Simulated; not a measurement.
# Rh4Ti4, PBE: a self-consistent calculation at fixed positions

Program: an electronic-structure code (development build), plane waves with its own PAW datasets. The cell is disordered. It was generated, and needn't be a real material.

## Input

Lengths are in Å, energies in eV and positions fractional. Keys for the starting density, mixing and convergence are left out.

```yaml
crystal:
  lattice:
    - [5.630583, -0.67875, -0.386784]
    - [-0.910736, 5.610778, 0.282651]
    - [-1.773908, 0.65837, 4.569581]
  atoms:
    - { symbol: Rh, position: [0.914536, 0.31394, 0.873239] }
    - { symbol: Rh, position: [0.91082, 0.09599, 0.371139] }
    - { symbol: Rh, position: [0.292975, 0.153355, 0.90478] }
    - { symbol: Rh, position: [0.302352, 0.709418, 0.339672] }
    - { symbol: Ti, position: [0.822353, 0.534003, 0.321131] }
    - { symbol: Ti, position: [0.351296, 0.627851, 0.88671] }
    - { symbol: Ti, position: [0.435268, 0.201172, 0.463512] }
    - { symbol: Ti, position: [0.78867, 0.743052, 0.755969] }
kpoints:
  mp_grid: { grid: [4, 4, 4], shift: [0.0, 0.0, 0.0] }
magnetization:
  spin_polarized: false
scf:
  occupations: { method: fermi_dirac }
  lower_state_search: "off"
hamiltonian:
  pseudopotentials: { kind: paw }
  xc: pbe
basis:
  ecutwfc: 420
```

## Result

- Free energy: -35611.7034 eV per cell, -4451.4629 eV per atom (its zero depends on the PAW datasets)
- Energy extrapolated to zero smearing: -35611.5528 eV per cell
- Valence electrons: 116
- k-points at the start of the run: 36
- Spin: not polarised

Electrons near each atom are the smooth valence density's integral over a sphere (radii in Å: Rh 1.40, Ti 1.40). The spheres may overlap, only waves up to 11 Å⁻¹ are summed, and the values aren't ionic charges.

| Atom | Electrons |
|---|---|
| Rh 1 | 16.43 |
| Rh 2 | 16.24 |
| Rh 3 | 16.31 |
| Rh 4 | 16.29 |
| Ti 5 | 11.03 |
| Ti 6 | 11.04 |
| Ti 7 | 10.90 |
| Ti 8 | 10.95 |

Long-wave Fourier components of the smooth valence density, as its integral over the cell times exp(-iG·r), in electrons:

| h k l | d, Å | Re | Im |
|---|---|---|---|
| 0 1 0 | 5.417 | -3.26 | -9.79 |
| 1 0 0 | 5.014 | 7.75 | -5.79 |
| 0 0 1 | 4.417 | -1.58 | 0.88 |
| 1 0 -1 | 4.250 | 2.56 | -7.83 |
| 1 -1 0 | 4.121 | -2.08 | 5.68 |
| 1 -1 -1 | 3.966 | -0.84 | -8.05 |
| 0 1 1 | 3.667 | 0.12 | -7.64 |
| 1 1 0 | 3.356 | 3.87 | -14.4 |
| 0 1 -1 | 3.223 | -11.7 | -3.98 |
| 1 1 -1 | 2.945 | -11.2 | 6.94 |
| 1 0 1 | 2.810 | 0.87 | -7.96 |
| 2 -1 -1 | 2.749 | -19.3 | -4.38 |
| 0 2 0 | 2.709 | -21.3 | -29.7 |
| 2 0 -1 | 2.682 | -7.77 | 1.21 |

This state isn't known to be the ground state.
